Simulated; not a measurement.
# Ca2Sn6, r2SCAN with spin-orbit coupling: a self-consistent calculation at fixed positions

Program: an electronic-structure code (development build), plane waves with its own PAW datasets. The cell is strained, with displaced atoms. It was generated, and needn't be a real material.

## Input

Lengths are in Å, energies in eV and positions fractional. Keys for the starting density, mixing and convergence are left out.

```yaml
crystal:
  lattice:
    - [4.736379, -0.002296, -4.75112]
    - [-0.001394, 4.748935, 0.000902]
    - [4.744318, -0.000492, 4.759058]
  atoms:
    - { symbol: Ca, position: [0.02054, 0.005567, 0.988285] }
    - { symbol: Ca, position: [0.491743, 0.093193, 0.515266] }
    - { symbol: Sn, position: [0.251853, 0.461507, 0.776291] }
    - { symbol: Sn, position: [0.79474, 0.526443, 0.230991] }
    - { symbol: Sn, position: [0.95434, 0.0261, 0.524169] }
    - { symbol: Sn, position: [0.538178, 0.992636, 0.990268] }
    - { symbol: Sn, position: [0.229366, 0.505624, 0.253551] }
    - { symbol: Sn, position: [0.745178, 0.500936, 0.776861] }
kpoints:
  mp_grid: { grid: [3, 4, 3], shift: [0.5, 0.5, 0.5] }
magnetization:
  noncollinear: true
  spin_orbit: true
scf:
  occupations: { method: fermi_dirac }
hamiltonian:
  pseudopotentials: { kind: paw_fr }
  xc: r2scan
basis:
  ecutwfc: 500
```

## Result

- Free energy: -39814.6358 eV per cell, -4976.8295 eV per atom (its zero depends on the PAW datasets)
- Energy extrapolated to zero smearing: -39814.5839 eV per cell
- Valence electrons: 104
- k-points at the start of the run: 18
- Spin: spinor wavefunctions, with every site's spin moment under 0.01 μB

Electrons near each atom are the smooth valence density's integral over a sphere (radii in Å: Ca 1.40, Sn 1.40). The spheres may overlap, only waves up to 11 Å⁻¹ are summed, and the values aren't ionic charges.

| Atom | Electrons |
|---|---|
| Ca 1 | 8.51 |
| Ca 2 | 8.47 |
| Sn 3 | 12.23 |
| Sn 4 | 12.23 |
| Sn 5 | 12.20 |
| Sn 6 | 12.21 |
| Sn 7 | 12.21 |
| Sn 8 | 12.26 |

Long-wave Fourier components of the smooth valence density, as the integral over the cell of the density times exp(-iG·r), in electrons:

| h k l | d, Å | Re | Im |
|---|---|---|---|
| 0 0 1 | 6.720 | 5.42 | 3.82 |
| 1 0 0 | 6.709 | 4.28 | 4.44 |
| 1 0 -1 | 4.755 | -4.91 | 4.57 |
| 0 1 0 | 4.749 | -7.84 | -6.10 |
| 1 0 1 | 4.740 | -6.73 | -3.61 |
| 0 1 -1 | 3.878 | -7.63 | 1.90 |
| 0 1 1 | 3.878 | 2.05 | 8.81 |
| 1 -1 0 | 3.877 | 0.81 | 1.99 |
| 1 1 0 | 3.875 | -6.22 | 6.13 |
| 1 -1 -1 | 3.361 | -5.31 | -5.29 |
| 0 0 2 | 3.360 | -5.21 | 2.28 |
| 1 1 -1 | 3.360 | -7.77 | -8.34 |
| 1 -1 1 | 3.356 | -5.42 | 6.07 |
| 2 0 0 | 3.354 | -6.78 | 1.91 |

This state isn't known to be the ground state.
